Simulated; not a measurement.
# Pr2O2I2, PBE: a self-consistent calculation at fixed positions

Program: an electronic-structure code (development build), plane waves with its own PAW datasets. The cell is a known structure type with other elements put in, at an estimated volume. It was generated, and needn't be a real material.

## Input

Lengths are in Å, energies in eV and positions fractional. Keys for the starting density, mixing and convergence are left out.

```yaml
crystal:
  lattice:
    - [4.255072, 0.0, 0.0]
    - [0.0, 4.255072, 0.0]
    - [0.0, 0.0, 7.812002]
  atoms:
    - { symbol: Pr, position: [0.25, 0.25, 0.15763] }
    - { symbol: Pr, position: [0.75, 0.75, 0.84237] }
    - { symbol: O, position: [0.75, 0.25, 0.0] }
    - { symbol: O, position: [0.25, 0.75, 0.0] }
    - { symbol: I, position: [0.25, 0.25, 0.64087] }
    - { symbol: I, position: [0.75, 0.75, 0.35913] }
kpoints:
  mp_grid: { grid: [4, 4, 3], shift: [0.5, 0.5, 0.5] }
magnetization:
  spin_polarized: false
scf:
  occupations: { method: methfessel_paxton, width: 0.0124 }
  lower_state_search: "off"
hamiltonian:
  pseudopotentials: { kind: paw }
  xc: pbe
basis:
  ecutwfc: 420
```

## Result

- Free energy: -30038.2030 eV per cell, -5006.3672 eV per atom (its zero depends on the PAW datasets)
- Energy extrapolated to zero smearing: -30038.2030 eV per cell
- Valence electrons: 72
- k-points at the start of the run: 6
- Spin: not polarised

Electrons near each atom are the smooth valence density's integral over a sphere (radii in Å: Pr 1.40, O 0.95, I 1.40). The spheres may overlap, only waves up to 11 Å⁻¹ are summed, and the values aren't ionic charges.

| Atom | Electrons |
|---|---|
| Pr 1 | 10.35 |
| Pr 2 | 10.35 |
| O 3 | 5.62 |
| O 4 | 5.62 |
| I 5 | 15.15 |
| I 6 | 15.15 |

Long-wave Fourier components of the smooth valence density, as its integral over the cell times exp(-iG·r), in electrons:

| h k l | d, Å | Re | Im |
|---|---|---|---|
| 0 0 1 | 7.812 | 4.17 | 0.00 |
| 0 0 2 | 3.906 | -0.56 | 0.00 |
| 0 1 1 | 3.737 | 6.40 | 0.00 |
| 0 1 -1 | 3.737 | -6.40 | 0.00 |
| 1 0 1 | 3.737 | 6.40 | 0.00 |
| 1 0 -1 | 3.737 | -6.40 | 0.00 |
| 1 1 0 | 3.009 | -22.4 | 0.00 |
| 1 -1 0 | 3.009 | 22.4 | 0.00 |
| 0 1 2 | 2.877 | -28.9 | 0.00 |
| 0 1 -2 | 2.877 | 28.9 | 0.00 |
| 1 0 2 | 2.877 | -28.9 | 0.00 |
| 1 0 -2 | 2.877 | 28.9 | 0.00 |
| 1 1 1 | 2.808 | 15.2 | 0.00 |
| 1 1 -1 | 2.808 | 15.2 | 0.00 |

This state isn't known to be the ground state.
